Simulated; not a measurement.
# Fe4Sb8, r2SCAN: a self-consistent calculation at fixed positions

Program: an electronic-structure code (development build), plane waves with its own PAW datasets. The cell is strained, with displaced atoms. It was generated, and needn't be a real material.

## Input

Lengths are in Å, energies in eV and positions fractional. Keys for the starting density, mixing and convergence are left out.

```yaml
crystal:
  lattice:
    - [5.775081, -0.048669, -0.047405]
    - [-0.080536, 6.709881, 3.191004]
    - [-0.051971, 0.072983, 6.232778]
  atoms:
    - { symbol: Fe, position: [0.977172, 0.021388, 0.993025] }
    - { symbol: Fe, position: [0.995326, 0.008332, 0.464212] }
    - { symbol: Fe, position: [0.531723, 0.475025, 0.017042] }
    - { symbol: Fe, position: [0.504567, 0.50758, 0.500788] }
    - { symbol: Sb, position: [0.187386, 0.374515, 0.318538] }
    - { symbol: Sb, position: [0.22578, 0.348512, 0.811906] }
    - { symbol: Sb, position: [0.827838, 0.616494, 0.195864] }
    - { symbol: Sb, position: [0.827788, 0.634285, 0.690812] }
    - { symbol: Sb, position: [0.317024, 0.866839, 0.328416] }
    - { symbol: Sb, position: [0.317537, 0.877415, 0.838728] }
    - { symbol: Sb, position: [0.703321, 0.149038, 0.191094] }
    - { symbol: Sb, position: [0.718371, 0.144046, 0.704904] }
kpoints:
  mp_grid: { grid: [3, 3, 3], shift: [0.0, 0.0, 0.5] }
magnetization:
  spin_polarized: false
scf:
  occupations: { method: fermi_dirac }
  lower_state_search: "off"
hamiltonian:
  pseudopotentials: { kind: paw }
  xc: r2scan
basis:
  ecutwfc: 500
```

## Result

- Free energy: -69932.5565 eV per cell, -5827.7130 eV per atom (its zero depends on the PAW datasets)
- Energy extrapolated to zero smearing: -69932.4726 eV per cell
- Valence electrons: 184
- k-points at the start of the run: 14
- Spin: not polarised

Electrons near each atom are the smooth valence density's integral over a sphere (radii in Å: Fe 1.40, Sb 1.40). The spheres may overlap, only waves up to 11 Å⁻¹ are summed, and the values aren't ionic charges.

| Atom | Electrons |
|---|---|
| Fe 1 | 16.18 |
| Fe 2 | 16.01 |
| Fe 3 | 16.02 |
| Fe 4 | 16.02 |
| Sb 5 | 13.27 |
| Sb 6 | 13.26 |
| Sb 7 | 13.29 |
| Sb 8 | 13.20 |
| Sb 9 | 13.21 |
| Sb 10 | 13.10 |
| Sb 11 | 13.44 |
| Sb 12 | 13.36 |

Long-wave Fourier components of the smooth valence density, as its integral over the cell times exp(-iG·r), in electrons:

| h k l | d, Å | Re | Im |
|---|---|---|---|
| 0 1 0 | 6.671 | -1.19 | -7.83 |
| 1 0 0 | 5.774 | 2.24 | 5.44 |
| 0 1 1 | 5.695 | 3.70 | -3.72 |
| 0 0 1 | 5.597 | 1.15 | -4.08 |
| 1 -1 0 | 4.402 | 29.9 | -1.63 |
| 1 1 0 | 4.331 | 34.5 | -2.26 |
| 1 -1 -1 | 4.100 | -2.17 | -5.56 |
| 1 0 -1 | 4.035 | -1.86 | 6.21 |
| 1 1 1 | 4.011 | -0.45 | -3.01 |
| 1 0 1 | 4.003 | -1.16 | 1.49 |
| 0 2 1 | 3.659 | 0.31 | -4.39 |
| 0 1 -1 | 3.582 | 1.36 | -6.25 |
| 0 2 0 | 3.336 | 38.3 | -1.69 |
| 1 -2 -1 | 3.124 | 2.66 | 14.9 |

This state isn't known to be the ground state.
